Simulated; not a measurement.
# TeSn3, r2SCAN: a self-consistent calculation at fixed positions

Program: an electronic-structure code (development build), plane waves with its own PAW datasets. The cell is a known structure type with other elements put in, at an estimated volume. It was generated, and needn't be a real material.

## Input

Lengths are in Å, energies in eV and positions fractional. Keys for the starting density, mixing and convergence are left out.

```yaml
crystal:
  lattice:
    - [4.759906, 0.0, 0.0]
    - [0.0, 4.759906, 0.0]
    - [0.0, 0.0, 4.759906]
  atoms:
    - { symbol: Te, position: [0.0, 0.0, 0.0] }
    - { symbol: Sn, position: [0.0, 0.5, 0.5] }
    - { symbol: Sn, position: [0.5, 0.0, 0.5] }
    - { symbol: Sn, position: [0.5, 0.5, 0.0] }
kpoints:
  mp_grid: { grid: [4, 4, 4], shift: [0.0, 0.0, 0.0] }
magnetization:
  spin_polarized: false
scf:
  occupations: { method: fermi_dirac }
  lower_state_search: "off"
hamiltonian:
  pseudopotentials: { kind: paw }
  xc: r2scan
basis:
  ecutwfc: 500
```

## Result

- Free energy: -25109.7121 eV per cell, -6277.4280 eV per atom (its zero depends on the PAW datasets)
- Energy extrapolated to zero smearing: -25109.6842 eV per cell
- Valence electrons: 58
- k-points at the start of the run: 10
- Spin: not polarised

Electrons near each atom are the smooth valence density's integral over a sphere (radii in Å: Te 1.40, Sn 1.40). The spheres may overlap, only waves up to 11 Å⁻¹ are summed, and the values aren't ionic charges.

| Atom | Electrons |
|---|---|
| Te 1 | 14.05 |
| Sn 2 | 12.10 |
| Sn 3 | 12.10 |
| Sn 4 | 12.10 |

Long-wave Fourier components of the smooth valence density, as its integral over the cell times exp(-iG·r), in electrons:

| h k l | d, Å | Re | Im |
|---|---|---|---|
| 0 0 1 | 4.760 | 1.66 | 0.00 |
| 0 1 0 | 4.760 | 1.66 | 0.00 |
| 1 0 0 | 4.760 | 1.66 | 0.00 |
| 0 1 1 | 3.366 | 1.46 | 0.00 |
| 0 1 -1 | 3.366 | 1.46 | 0.00 |
| 1 0 1 | 3.366 | 1.46 | 0.00 |
| 1 0 -1 | 3.366 | 1.46 | 0.00 |
| 1 1 0 | 3.366 | 1.46 | 0.00 |
| 1 -1 0 | 3.366 | 1.46 | 0.00 |
| 1 1 1 | 2.748 | 31.1 | 0.00 |
| 1 1 -1 | 2.748 | 31.1 | 0.00 |
| 1 -1 1 | 2.748 | 31.1 | 0.00 |
| 1 -1 -1 | 2.748 | 31.1 | 0.00 |
| 0 0 2 | 2.380 | 26.7 | 0.00 |

This state isn't known to be the ground state.
